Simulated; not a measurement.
# Cs2PdCl3, r2SCAN +U: a self-consistent calculation at fixed positions

Program: an electronic-structure code (development build), plane waves with its own PAW datasets. The cell is a crystal's, with a point defect. It was generated, and needn't be a real material.

## Input

Lengths are in Å, energies in eV and positions fractional. Keys for the starting density, mixing and convergence are left out.

```yaml
crystal:
  lattice:
    - [7.607771, 0.050832, 0.018401]
    - [0.050832, 7.53714, 0.037711]
    - [0.011611, 0.023795, 4.759972]
  atoms:
    - { symbol: Cs, position: [0.994409, 0.513561, 0.504868] }
    - { symbol: Cs, position: [0.50972, 0.013051, 0.500717] }
    - { symbol: Pd, position: [0.003927, 0.00146, 0.996772] }
    - { symbol: Cl, position: [0.792249, 0.206905, 0.987539] }
    - { symbol: Cl, position: [0.77994, 0.782424, 0.012949] }
    - { symbol: Cl, position: [0.222342, 0.776396, 0.996293] }
kpoints:
  mp_grid: { grid: [3, 3, 4], shift: [0.5, 0.0, 0.5] }
magnetization:
  spin_polarized: false
scf:
  occupations: { method: fermi_dirac }
  lower_state_search: "off"
hamiltonian:
  pseudopotentials: { kind: paw }
  xc: r2scan
  hubbard:
    projectors: all-electron-ortho-atomic
    sites: [{ species: Pd, l: d, u: 3.99, j: 0.7 }]
basis:
  ecutwfc: 500
```

## Result

- Free energy: -21615.7313 eV per cell, -3602.6219 eV per atom (its zero depends on the PAW datasets)
- Energy extrapolated to zero smearing: -21615.6684 eV per cell
- Valence electrons: 57
- k-points at the start of the run: 18
- Spin: not polarised

Electrons near each atom are the smooth valence density's integral over a sphere (radii in Å: Cs 1.40, Pd 1.40, Cl 1.28). The spheres may overlap, only waves up to 11 Å⁻¹ are summed, and the values aren't ionic charges.

| Atom | Electrons |
|---|---|
| Cs 1 | 6.68 |
| Cs 2 | 6.67 |
| Pd 3 | 17.36 |
| Cl 4 | 6.32 |
| Cl 5 | 6.23 |
| Cl 6 | 6.24 |

Eigenvalues of the Hubbard occupation matrices (for one spin):

- Pd 3 4d: 0.70 0.98 0.99 0.99 1.00

Long-wave Fourier components of the smooth valence density, as its integral over the cell times exp(-iG·r), in electrons:

| h k l | d, Å | Re | Im |
|---|---|---|---|
| 1 0 0 | 7.607 | 20.8 | 6.54 |
| 0 1 0 | 7.536 | 20.8 | 6.42 |
| 1 1 0 | 5.390 | 9.77 | 2.82 |
| 1 -1 0 | 5.318 | -1.26 | 0.03 |
| 0 0 1 | 4.760 | 20.2 | 0.60 |
| 1 0 1 | 4.044 | 17.0 | 4.33 |
| 0 1 1 | 4.043 | 17.6 | 4.97 |
| 1 0 -1 | 4.026 | 16.7 | 3.41 |
| 0 1 -1 | 4.006 | 16.2 | 4.53 |
| 2 0 0 | 3.804 | 9.66 | 1.54 |
| 0 2 0 | 3.768 | 9.58 | -0.81 |
| 1 1 1 | 3.587 | 26.0 | 1.34 |
| 1 -1 -1 | 3.553 | 17.7 | 1.82 |
| 1 1 -1 | 3.549 | 25.5 | -0.46 |

This state isn't known to be the ground state.
